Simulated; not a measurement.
# Pd4SnAlCa4, a composed functional: a self-consistent calculation at fixed positions

Program: an electronic-structure code (development build), plane waves with its own PAW datasets. The cell is a crystal's, with a point defect. It was generated, and needn't be a real material.

## Input

Lengths are in Å, energies in eV and positions fractional. Keys for the starting density, mixing and convergence are left out.

```yaml
crystal:
  lattice:
    - [-0.0371, 5.707618, -0.034962]
    - [5.036008, -2.88603, 0.01965]
    - [1.680704, 0.035003, -7.490749]
  atoms:
    - { symbol: Pd, position: [0.272545, 0.255139, 0.991445] }
    - { symbol: Pd, position: [0.991832, 0.751291, 0.516572] }
    - { symbol: Pd, position: [0.745596, 0.746594, 0.001078] }
    - { symbol: Pd, position: [0.973645, 0.249209, 0.501835] }
    - { symbol: Sn, position: [0.10698, 0.983026, 0.75879] }
    - { symbol: Al, position: [0.876357, 0.984576, 0.251116] }
    - { symbol: Ca, position: [0.48235, 0.71381, 0.636818] }
    - { symbol: Ca, position: [0.802047, 0.306558, 0.847521] }
    - { symbol: Ca, position: [0.516254, 0.298071, 0.363364] }
    - { symbol: Ca, position: [0.223769, 0.694749, 0.1495] }
kpoints:
  mp_grid: { grid: [4, 4, 3], shift: [0.0, 0.5, 0.5] }
magnetization:
  spin_polarized: false
scf:
  occupations: { method: fermi_dirac }
  lower_state_search: "off"
hamiltonian:
  pseudopotentials: { kind: paw }
  xc: { exchange: r2scan, correlation: pbe }
basis:
  ecutwfc: 500
```

## Result

- Free energy: -41813.0363 eV per cell, -4181.3036 eV per atom (its zero depends on the PAW datasets)
- Energy extrapolated to zero smearing: -41812.9768 eV per cell
- Valence electrons: 129
- k-points at the start of the run: 24
- Spin: not polarised

Electrons near each atom are the smooth valence density's integral over a sphere (radii in Å: Pd 1.40, Sn 1.40, Al 1.40, Ca 1.40). The spheres may overlap, only waves up to 11 Å⁻¹ are summed, and the values aren't ionic charges.

| Atom | Electrons |
|---|---|
| Pd 1 | 17.45 |
| Pd 2 | 17.54 |
| Pd 3 | 17.54 |
| Pd 4 | 17.43 |
| Sn 5 | 12.74 |
| Al 6 | 2.23 |
| Ca 7 | 8.47 |
| Ca 8 | 8.47 |
| Ca 9 | 8.44 |
| Ca 10 | 8.42 |

Long-wave Fourier components of the smooth valence density, as its integral over the cell times exp(-iG·r), in electrons:

| h k l | d, Å | Re | Im |
|---|---|---|---|
| 0 0 1 | 7.491 | -0.50 | 13.1 |
| 1 -1 0 | 4.964 | 25.5 | -7.27 |
| 1 0 0 | 4.898 | 26.1 | -2.67 |
| 0 1 0 | 4.896 | 2.82 | 1.51 |
| 0 1 1 | 4.583 | -1.83 | 9.73 |
| 1 0 1 | 4.345 | -21.4 | 6.10 |
| 1 -1 -1 | 4.343 | 21.0 | -7.71 |
| 1 -1 1 | 3.959 | 20.6 | 5.11 |
| 1 0 -1 | 3.892 | -17.0 | -12.7 |
| 0 0 2 | 3.745 | 36.9 | -0.84 |
| 0 1 -1 | 3.741 | 0.16 | -8.66 |
| 0 1 2 | 3.349 | 17.9 | -0.57 |
| 1 0 2 | 3.164 | 5.81 | 6.18 |
| 1 -1 -2 | 3.145 | 8.68 | 2.03 |

This state isn't known to be the ground state.
